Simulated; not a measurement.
# Os, a composed functional: a self-consistent calculation at fixed positions

Program: an electronic-structure code (development build), plane waves with its own PAW datasets. The system is an isolated atom, molecule or cluster in a periodic box.

## Input

Lengths are in Å, energies in eV and positions fractional. Keys for the starting density, mixing and convergence are left out.

```yaml
crystal:
  lattice:
    - [8.582041, 0.0, 0.0]
    - [0.0, 8.882141, 0.0]
    - [0.0, 0.0, 8.800436]
  atoms:
    - { symbol: Os, position: [0.5, 0.5, 0.5], spin: 4.0 }
kpoints:
  mp_grid: { grid: [1, 1, 1], shift: [0.0, 0.0, 0.0] }
magnetization:
  spin_polarized: true
scf:
  occupations: { method: fermi_dirac }
hamiltonian:
  pseudopotentials: { kind: paw }
  xc:
    exchange: { pbe: { weight: 1.0, kappa: 0.522, mu: 0.1046 } }
    correlation: pbe
basis:
  ecutwfc: 420
```

## Result

- Free energy: -11192.3120 eV per cell, -11192.3120 eV per atom (its zero depends on the PAW datasets)
- Energy extrapolated to zero smearing: -11192.2111 eV per cell
- Valence electrons: 16
- k-points at the start of the run: 1
- Spin: collinear
- Total spin moment of the cell: about 4.0 μB

Electrons near each atom are the smooth valence density's integral over a sphere (radii in Å: Os 1.40). The spheres may overlap, only waves up to 11 Å⁻¹ are summed, and the values aren't ionic charges. The spin moments are the program's own, from other spheres that don't overlap.

| Atom | Electrons | Spin moment, μB |
|---|---|---|
| Os 1 | 14.02 | 4.00 |

Long-wave Fourier components of the smooth valence density, as its integral over the cell times exp(-iG·r), in electrons:

| h k l | d, Å | Re | Im |
|---|---|---|---|
| 0 1 0 | 8.882 | -14.8 | 0.00 |
| 0 0 1 | 8.800 | -14.8 | 0.00 |
| 1 0 0 | 8.582 | -14.7 | 0.00 |
| 0 1 1 | 6.252 | 13.7 | 0.00 |
| 0 1 -1 | 6.252 | 13.7 | 0.00 |
| 1 1 0 | 6.172 | 13.7 | 0.00 |
| 1 -1 0 | 6.172 | 13.7 | 0.00 |
| 1 0 1 | 6.144 | 13.6 | 0.00 |
| 1 0 -1 | 6.144 | 13.6 | 0.00 |
| 1 1 1 | 5.053 | -12.7 | 0.00 |
| 1 1 -1 | 5.053 | -12.7 | 0.00 |
| 1 -1 1 | 5.053 | -12.7 | 0.00 |
| 1 -1 -1 | 5.053 | -12.7 | 0.00 |
| 0 2 0 | 4.441 | 12.0 | 0.00 |

This state isn't known to be the ground state.
